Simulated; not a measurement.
# EuO2Co, PBE0: a self-consistent calculation at fixed positions

Program: an electronic-structure code (development build), plane waves with its own PAW datasets. The cell is a known structure type with other elements put in, at an estimated volume. It was generated, and needn't be a real material.

## Input

Lengths are in Å, energies in eV and positions fractional. Keys for the starting density, mixing and convergence are left out.

```yaml
crystal:
  lattice:
    - [4.010369, 0.0, 0.0]
    - [0.0, 4.010369, 0.0]
    - [0.0, 0.0, 3.355953]
  atoms:
    - { symbol: Eu, position: [0.5, 0.5, 0.5], spin: 7.0 }
    - { symbol: O, position: [0.5, 0.0, 0.0] }
    - { symbol: O, position: [0.0, 0.5, 0.0] }
    - { symbol: Co, position: [0.0, 0.0, 0.0], spin: 3.0 }
kpoints:
  mp_grid: { grid: [5, 5, 5], shift: [0, 0, 0] }
magnetization:
  spin_polarized: true
scf:
  occupations: { method: fermi_dirac, width: 0.0433 }
hamiltonian:
  pseudopotentials: { kind: paw }
  xc: pbe0
basis:
  ecutwfc: 420
```

## Result

- Free energy: -15029.1758 eV per cell, -3757.2940 eV per atom (its zero depends on the PAW datasets)
- Energy extrapolated to zero smearing: -15029.1758 eV per cell
- Valence electrons: 46
- k-points at the start of the run: 18
- Spin: collinear
- Total spin moment of the cell: about 9.9 μB

Electrons near each atom are the smooth valence density's integral over a sphere (radii in Å: Eu 1.40, O 0.95, Co 1.39). The spheres may overlap, only waves up to 11 Å⁻¹ are summed, and the values aren't ionic charges. The spin moments are the program's own, from other spheres that don't overlap.

| Atom | Electrons | Spin moment, μB |
|---|---|---|
| Eu 1 | 14.89 | 6.74 |
| O 2 | 5.73 | 0.11 |
| O 3 | 5.73 | 0.11 |
| Co 4 | 16.58 | 2.56 |

Long-wave Fourier components of the smooth valence density, as its integral over the cell times exp(-iG·r), in electrons:

| h k l | d, Å | Re | Im |
|---|---|---|---|
| 0 1 0 | 4.010 | 1.85 | 0.00 |
| 1 0 0 | 4.010 | 1.85 | 0.00 |
| 0 0 1 | 3.356 | 12.1 | 0.00 |
| 1 1 0 | 2.836 | 12.6 | 0.00 |
| 1 -1 0 | 2.836 | 12.7 | 0.00 |
| 0 1 1 | 2.574 | 19.9 | 0.00 |
| 0 1 -1 | 2.574 | 19.9 | 0.00 |
| 1 0 1 | 2.574 | 19.9 | 0.00 |
| 1 0 -1 | 2.574 | 19.9 | 0.00 |
| 1 1 1 | 2.166 | -3.37 | 0.00 |
| 1 1 -1 | 2.166 | -3.37 | 0.00 |
| 1 -1 1 | 2.166 | -3.38 | 0.00 |
| 1 -1 -1 | 2.166 | -3.38 | 0.00 |
| 0 2 0 | 2.005 | 21.9 | 0.00 |

A later search on this cell and these settings reached a lower state, so the state above isn't the ground state. A hybrid can settle in a wrong state on a partly filled d or f shell, so these values are doubtful.
